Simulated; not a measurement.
# O4Cl2Cd2Bi2, r2SCAN: a self-consistent calculation at fixed positions

Program: an electronic-structure code (development build), plane waves with its own PAW datasets. The cell is strained, with displaced atoms. It was generated, and needn't be a real material.

## Input

Lengths are in Å, energies in eV and positions fractional. Keys for the starting density, mixing and convergence are left out.

```yaml
crystal:
  lattice:
    - [7.789774, -0.111874, 0.023484]
    - [-0.061035, 4.045224, 0.086405]
    - [-1.224921, 0.141778, 6.009263]
  atoms:
    - { symbol: O, position: [0.8615, 0.282145, 0.520087] }
    - { symbol: O, position: [0.143824, 0.731581, 0.500272] }
    - { symbol: O, position: [0.382628, 0.231822, 0.574599] }
    - { symbol: O, position: [0.577129, 0.760742, 0.437574] }
    - { symbol: Cl, position: [0.812029, 0.736246, 0.037007] }
    - { symbol: Cl, position: [0.199016, 0.232178, 0.979013] }
    - { symbol: Cd, position: [0.912038, 0.742901, 0.666613] }
    - { symbol: Cd, position: [0.094024, 0.240131, 0.319023] }
    - { symbol: Bi, position: [0.606648, 0.201566, 0.306092] }
    - { symbol: Bi, position: [0.382068, 0.76186, 0.685775] }
kpoints:
  mp_grid: { grid: [3, 5, 3], shift: [0.5, 0.0, 0.0] }
magnetization:
  spin_polarized: false
scf:
  occupations: { method: fermi_dirac, width: 0.0103 }
  lower_state_search: "off"
hamiltonian:
  pseudopotentials: { kind: paw }
  xc: r2scan
basis:
  ecutwfc: 500
```

## Result

- Free energy: -45801.6674 eV per cell, -4580.1667 eV per atom (its zero depends on the PAW datasets)
- Energy extrapolated to zero smearing: -45801.6674 eV per cell
- Valence electrons: 108
- k-points at the start of the run: 23
- Spin: not polarised

Electrons near each atom are the smooth valence density's integral over a sphere (radii in Å: O 0.95, Cl 1.28, Cd 1.40, Bi 1.40). The spheres may overlap, only waves up to 11 Å⁻¹ are summed, and the values aren't ionic charges.

| Atom | Electrons |
|---|---|
| O 1 | 5.67 |
| O 2 | 5.75 |
| O 3 | 5.75 |
| O 4 | 5.75 |
| Cl 5 | 6.22 |
| Cl 6 | 6.26 |
| Cd 7 | 18.68 |
| Cd 8 | 18.63 |
| Bi 9 | 12.84 |
| Bi 10 | 13.05 |

Long-wave Fourier components of the smooth valence density, as its integral over the cell times exp(-iG·r), in electrons:

| h k l | d, Å | Re | Im |
|---|---|---|---|
| 1 0 0 | 7.636 | 13.4 | -2.81 |
| 0 0 1 | 6.009 | -35.3 | -0.38 |
| 1 0 -1 | 5.248 | -3.30 | 0.44 |
| 1 0 1 | 4.328 | -1.18 | 1.41 |
| 0 1 0 | 4.041 | 3.34 | 0.55 |
| 2 0 0 | 3.818 | 10.2 | 1.20 |
| 1 -1 0 | 3.603 | 6.54 | -0.86 |
| 2 0 -1 | 3.553 | 29.9 | -0.38 |
| 1 1 0 | 3.542 | -14.6 | -1.12 |
| 0 1 1 | 3.421 | -36.1 | -5.11 |
| 0 1 -1 | 3.290 | 34.4 | 1.02 |
| 1 -1 -1 | 3.284 | -4.56 | 0.82 |
| 1 1 -1 | 3.126 | 5.98 | -1.62 |
| 0 0 2 | 3.004 | -5.54 | -4.25 |

This state isn't known to be the ground state.
